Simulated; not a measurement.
# TlAuY, PBE: a self-consistent calculation at fixed positions

Program: an electronic-structure code (development build), plane waves with its own PAW datasets. The cell is a known structure type with other elements put in, then strained and with its atoms displaced. It was generated, and needn't be a real material.

## Input

Lengths are in Å, energies in eV and positions fractional. Keys for the starting density, mixing and convergence are left out.

```yaml
crystal:
  lattice:
    - [-0.044522, 3.303523, 3.210184]
    - [3.294696, -0.081123, 3.246785]
    - [3.222297, 3.267725, -0.008724]
  atoms:
    - { symbol: Tl, position: [0.011907, 0.993301, 0.003993] }
    - { symbol: Au, position: [0.26477, 0.228204, 0.257826] }
    - { symbol: "Y", position: [0.515428, 0.512159, 0.457215] }
kpoints:
  mp_grid: { grid: [5, 5, 5], shift: [0.5, 0.5, 0.5] }
magnetization:
  spin_polarized: false
scf:
  occupations: { method: fermi_dirac }
  lower_state_search: "off"
hamiltonian:
  pseudopotentials: { kind: paw }
  xc: pbe
basis:
  ecutwfc: 420
```

## Result

- Free energy: -28443.3321 eV per cell, -9481.1107 eV per atom (its zero depends on the PAW datasets)
- Energy extrapolated to zero smearing: -28443.2827 eV per cell
- Valence electrons: 43
- k-points at the start of the run: 63
- Spin: not polarised

Electrons near each atom are the smooth valence density's integral over a sphere (radii in Å: Tl 1.40, Au 1.40, Y 1.40). The spheres may overlap, only waves up to 11 Å⁻¹ are summed, and the values aren't ionic charges.

| Atom | Electrons |
|---|---|
| Tl 1 | 11.50 |
| Au 2 | 18.11 |
| Y 3 | 8.97 |

Long-wave Fourier components of the smooth valence density, as its integral over the cell times exp(-iG·r), in electrons:

| h k l | d, Å | Re | Im |
|---|---|---|---|
| 0 1 0 | 3.859 | 3.93 | -13.0 |
| 1 0 0 | 3.801 | 0.69 | -13.9 |
| 0 0 1 | 3.748 | 1.48 | -15.7 |
| 1 1 1 | 3.736 | 2.05 | 12.7 |
| 1 0 1 | 3.324 | 0.77 | 2.04 |
| 0 1 1 | 3.279 | 0.66 | 0.13 |
| 1 1 0 | 3.232 | 0.58 | -1.75 |
| 1 -1 0 | 2.377 | 17.7 | -2.73 |
| 0 1 -1 | 2.333 | 17.1 | 0.69 |
| 1 2 1 | 2.312 | 17.1 | 1.13 |
| 2 1 1 | 2.302 | 17.0 | -1.50 |
| 1 1 2 | 2.294 | 16.8 | 0.43 |
| 1 0 -1 | 2.293 | 16.8 | -1.93 |
| 1 -1 1 | 2.026 | -1.01 | -8.08 |

This state isn't known to be the ground state.
